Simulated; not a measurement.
# Pb2Si2, PBE: a self-consistent calculation at fixed positions

Program: an electronic-structure code (development build), plane waves with its own PAW datasets. The cell is a known structure type with other elements put in, then strained and with its atoms displaced. It was generated, and needn't be a real material.

## Input

Lengths are in Å, energies in eV and positions fractional. Keys for the starting density, mixing and convergence are left out.

```yaml
crystal:
  lattice:
    - [4.048332, 0.004337, 0.006574]
    - [-2.02041, 3.450287, 0.000162]
    - [0.009164, 0.005552, 5.572723]
  atoms:
    - { symbol: Pb, position: [0.328047, 0.634783, 0.241978] }
    - { symbol: Pb, position: [0.616757, 0.338467, 0.738861] }
    - { symbol: Si, position: [0.005829, 0.009767, 0.980272] }
    - { symbol: Si, position: [0.01356, 0.025831, 0.512351] }
kpoints:
  mp_grid: { grid: [5, 5, 3], shift: [0.5, 0.5, 0.5] }
magnetization:
  spin_polarized: false
scf:
  occupations: { method: fermi_dirac }
  lower_state_search: "off"
hamiltonian:
  pseudopotentials: { kind: paw }
  xc: pbe
basis:
  ecutwfc: 420
```

## Result

- Free energy: -25080.2752 eV per cell, -6270.0688 eV per atom (its zero depends on the PAW datasets)
- Energy extrapolated to zero smearing: -25080.2476 eV per cell
- Valence electrons: 36
- k-points at the start of the run: 38
- Spin: not polarised

Electrons near each atom are the smooth valence density's integral over a sphere (radii in Å: Pb 1.40, Si 1.40). The spheres may overlap, only waves up to 11 Å⁻¹ are summed, and the values aren't ionic charges.

| Atom | Electrons |
|---|---|
| Pb 1 | 12.29 |
| Pb 2 | 12.40 |
| Si 3 | 3.55 |
| Si 4 | 3.59 |

Long-wave Fourier components of the smooth valence density, as its integral over the cell times exp(-iG·r), in electrons:

| h k l | d, Å | Re | Im |
|---|---|---|---|
| 0 0 1 | 5.573 | -0.23 | 0.52 |
| 1 0 0 | 3.496 | -7.32 | -2.05 |
| 1 -1 0 | 3.489 | -1.42 | -0.25 |
| 0 1 0 | 3.452 | -7.11 | -1.21 |
| 1 0 1 | 2.966 | -11.3 | -2.40 |
| 1 -1 1 | 2.960 | 14.1 | 2.29 |
| 1 0 -1 | 2.956 | 11.7 | 1.15 |
| 1 -1 -1 | 2.955 | -14.2 | -0.68 |
| 0 1 1 | 2.938 | 11.8 | 2.00 |
| 0 1 -1 | 2.932 | -11.7 | -0.37 |
| 0 0 2 | 2.786 | -12.0 | -1.58 |
| 1 0 2 | 2.183 | 6.31 | 1.77 |
| 1 -1 2 | 2.179 | 2.70 | 0.54 |
| 1 -1 -2 | 2.175 | 3.11 | -0.07 |

This state isn't known to be the ground state.
